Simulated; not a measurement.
# Al3Tm2Si2, PBE: a self-consistent calculation at fixed positions

Program: an electronic-structure code (development build), plane waves with its own PAW datasets. The cell is strained, with displaced atoms. It was generated, and needn't be a real material.

## Input

Lengths are in Å, energies in eV and positions fractional. Keys for the starting density, mixing and convergence are left out.

```yaml
crystal:
  lattice:
    - [-0.00143, 4.078662, 0.00104]
    - [5.120422, -2.041124, -0.003208]
    - [1.215638, -0.002096, -6.551108]
  atoms:
    - { symbol: Al, position: [0.980767, 0.979713, 0.002616] }
    - { symbol: Tm, position: [0.619255, 0.245505, 0.674189] }
    - { symbol: Tm, position: [0.392895, 0.768345, 0.317546] }
    - { symbol: Al, position: [0.316858, 0.629303, 0.870588] }
    - { symbol: Al, position: [0.696497, 0.409369, 0.130095] }
    - { symbol: Si, position: [0.103556, 0.17793, 0.361538] }
    - { symbol: Si, position: [0.917977, 0.81268, 0.634627] }
kpoints:
  mp_grid: { grid: [5, 4, 3], shift: [0.0, 0.0, 0.5] }
magnetization:
  spin_polarized: true
scf:
  occupations: { method: fermi_dirac }
hamiltonian:
  pseudopotentials: { kind: paw }
  xc: pbe
basis:
  ecutwfc: 420
```

## Result

- Free energy: -28710.5000 eV per cell, -4101.5000 eV per atom (its zero depends on the PAW datasets)
- Energy extrapolated to zero smearing: -28710.2624 eV per cell
- Valence electrons: 63
- k-points at the start of the run: 31
- Spin: collinear
- Total spin moment of the cell: about 2.8 μB

Electrons near each atom are the smooth valence density's integral over a sphere (radii in Å: Al 1.40, Tm 1.40, Si 1.40). The spheres may overlap, only waves up to 11 Å⁻¹ are summed, and the values aren't ionic charges. The spin moments are the program's own, from other spheres that don't overlap.

| Atom | Electrons | Spin moment, μB |
|---|---|---|
| Al 1 | 2.04 | -0.01 |
| Tm 2 | 20.91 | 1.40 |
| Tm 3 | 20.95 | 1.40 |
| Al 4 | 2.09 | -0.01 |
| Al 5 | 2.04 | -0.01 |
| Si 6 | 3.45 | 0.00 |
| Si 7 | 3.47 | 0.00 |

Long-wave Fourier components of the smooth valence density, as its integral over the cell times exp(-iG·r), in electrons:

| h k l | d, Å | Re | Im |
|---|---|---|---|
| 0 0 1 | 6.551 | -17.1 | -0.57 |
| 0 1 0 | 5.033 | 4.01 | 0.49 |
| 0 1 1 | 4.399 | 26.9 | -0.25 |
| 1 -1 0 | 3.781 | -21.5 | -0.49 |
| 1 0 0 | 3.779 | -23.5 | 0.97 |
| 0 1 -1 | 3.679 | -30.1 | 2.46 |
| 1 -1 -1 | 3.377 | -12.4 | 0.64 |
| 1 0 1 | 3.375 | -10.1 | 0.33 |
| 0 0 2 | 3.275 | -20.2 | -1.11 |
| 1 0 -1 | 3.181 | 28.8 | -1.75 |
| 1 -1 1 | 3.181 | 29.8 | 0.90 |
| 0 1 2 | 3.008 | -24.2 | 0.01 |
| 1 -2 0 | 2.592 | 19.0 | 0.98 |
| 1 1 0 | 2.591 | 17.2 | -1.39 |

This state isn't known to be the ground state. An open f shell has many self-consistent states, and a run often ends in a higher one.
